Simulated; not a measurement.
# Dy2Ag4In2, PBE: a self-consistent calculation at fixed positions

Program: an electronic-structure code (development build), plane waves with its own PAW datasets. The cell is a slab in vacuum. It was generated, and needn't be a real material.

## Input

Lengths are in Å, energies in eV and positions fractional. Keys for the starting density, mixing and convergence are left out.

```yaml
crystal:
  lattice:
    - [4.794704, 0.0, 0.0]
    - [2.461472, -4.150526, 0.0]
    - [0.0, 0.0, 23.83180202]
  atoms:
    - { symbol: Dy, position: [0.084133, 0.149053, 0.40241131], spin: 5.0 }
    - { symbol: Dy, position: [0.4137, 0.481749, 0.55942462], spin: 5.0 }
    - { symbol: Ag, position: [0.441777, 0.467432, 0.43784858] }
    - { symbol: Ag, position: [0.75183, 0.821774, 0.60933874] }
    - { symbol: Ag, position: [0.779471, 0.787075, 0.35666627] }
    - { symbol: Ag, position: [0.126697, 0.103217, 0.52445674] }
    - { symbol: In, position: [0.732838, 0.841816, 0.48925496] }
    - { symbol: In, position: [0.114946, 0.168924, 0.64333373] }
kpoints:
  mp_grid: { grid: [5, 4, 1], shift: [0.0, 0.5, 0.0] }
magnetization:
  spin_polarized: true
scf:
  occupations: { method: fermi_dirac }
hamiltonian:
  pseudopotentials: { kind: paw }
  xc: pbe
efield:
  axis: 3
  dipole_correction: true
basis:
  ecutwfc: 420
```

## Result

- Free energy: -62767.9733 eV per cell, -7845.9967 eV per atom (its zero depends on the PAW datasets)
- Energy extrapolated to zero smearing: -62767.7683 eV per cell
- Valence electrons: 142
- k-points at the start of the run: 10
- Spin: collinear
- Total spin moment of the cell: about 9.4 μB

Electrons near each atom are the smooth valence density's integral over a sphere (radii in Å: Dy 1.40, Ag 1.40, In 1.40). The spheres may overlap, only waves up to 11 Å⁻¹ are summed, and the values aren't ionic charges. The spin moments are the program's own, from other spheres that don't overlap.

| Atom | Electrons | Spin moment, μB |
|---|---|---|
| Dy 1 | 17.87 | 4.58 |
| Dy 2 | 17.95 | 4.63 |
| Ag 3 | 18.19 | 0.00 |
| Ag 4 | 18.16 | 0.01 |
| Ag 5 | 18.03 | 0.00 |
| Ag 6 | 18.32 | 0.00 |
| In 7 | 11.61 | -0.01 |
| In 8 | 11.43 | 0.01 |

Long-wave Fourier components of the smooth valence density, as its integral over the cell times exp(-iG·r), in electrons:

| h k l | d, Å | Re | Im |
|---|---|---|---|
| 0 0 1 | 23.832 | -118 | -2.07 |
| 0 0 2 | 11.916 | 60.2 | 1.86 |
| 0 0 3 | 7.944 | -2.46 | 1.11 |
| 0 0 4 | 5.958 | -28.0 | -5.18 |
| 0 0 5 | 4.766 | 26.4 | 8.09 |
| 1 1 0 | 4.180 | -9.65 | -4.56 |
| 0 1 0 | 4.151 | 10.9 | 2.02 |
| 1 0 0 | 4.124 | 5.44 | 1.56 |
| 1 1 1 | 4.117 | 4.07 | 3.43 |
| 1 1 -1 | 4.117 | 1.16 | 3.20 |
| 0 1 1 | 4.089 | -3.02 | 2.52 |
| 0 1 -1 | 4.089 | -10.5 | -0.68 |
| 1 0 1 | 4.064 | 4.41 | 1.06 |
| 1 0 -1 | 4.064 | -6.76 | 4.35 |

This state isn't known to be the ground state. An open f shell has many self-consistent states, and a run often ends in a higher one.
